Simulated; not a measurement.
# Cu2F2, PBE +U: a self-consistent calculation at fixed positions

Program: an electronic-structure code (development build), plane waves with its own PAW datasets. The cell matches entry 9008843 of the Crystallography Open Database, at 0.963 times its volume per atom.

## Input

Lengths are in Å, energies in eV and positions fractional. Keys for the starting density, mixing and convergence are left out.

```yaml
crystal:
  lattice:
    - [0.0, 2.10060358, 2.10060358]
    - [2.10060358, 0.0, 2.10060358]
    - [4.20120715, 4.20120715, 0.0]
  atoms:
    - { symbol: Cu, position: [0.0, 0.0, 0.0] }
    - { symbol: Cu, position: [0.0, 0.0, 0.5] }
    - { symbol: F, position: [0.25, 0.25, 0.125] }
    - { symbol: F, position: [0.25, 0.25, 0.625] }
kpoints:
  mp_grid: { grid: [7, 7, 4], shift: [0.5, 0.5, 0.0] }
magnetization:
  spin_polarized: true
scf:
  occupations: { method: fermi_dirac }
hamiltonian:
  pseudopotentials: { kind: paw }
  xc: pbe
  hubbard:
    projectors: all-electron-ortho-atomic
    sites: [{ species: Cu, l: d, u: 4.62, j: 0.96 }]
basis:
  ecutwfc: 420
```

## Result

- Free energy: -14860.6130 eV per cell, -3715.1533 eV per atom (its zero depends on the PAW datasets)
- Energy extrapolated to zero smearing: -14860.6017 eV per cell
- Valence electrons: 52
- k-points at the start of the run: 60
- Spin: collinear, with every site's spin moment under 0.01 μB

Electrons near each atom are the smooth valence density's integral over a sphere (radii in Å: Cu 1.40, F 0.96). The spheres may overlap, only waves up to 11 Å⁻¹ are summed, and the values aren't ionic charges.

| Atom | Electrons |
|---|---|
| Cu 1 | 20.08 |
| Cu 2 | 20.08 |
| F 3 | 6.91 |
| F 4 | 6.91 |

Long-wave Fourier components of the smooth valence density, as its integral over the cell times exp(-iG·r), in electrons:

| h k l | d, Å | Re | Im |
|---|---|---|---|
| 0 1 0 | 2.426 | 26.3 | -9.44 |
| 1 0 0 | 2.426 | 26.3 | -9.44 |
| 1 1 2 | 2.426 | 26.3 | 9.44 |
| 0 0 2 | 2.426 | 26.3 | -9.44 |
| 0 1 2 | 2.101 | 15.5 | 0.00 |
| 1 0 2 | 2.101 | 15.5 | 0.00 |
| 1 1 0 | 2.101 | 15.5 | 0.00 |
| 1 -1 0 | 1.485 | 22.5 | 0.00 |
| 2 1 2 | 1.485 | 22.5 | 0.00 |
| 1 2 2 | 1.485 | 22.5 | 0.00 |
| 0 1 -2 | 1.485 | 22.5 | 0.00 |
| 1 0 -2 | 1.485 | 22.5 | 0.00 |
| 1 1 4 | 1.485 | 22.5 | 0.00 |
| 0 2 2 | 1.267 | 13.8 | 3.86 |

This state isn't known to be the ground state.
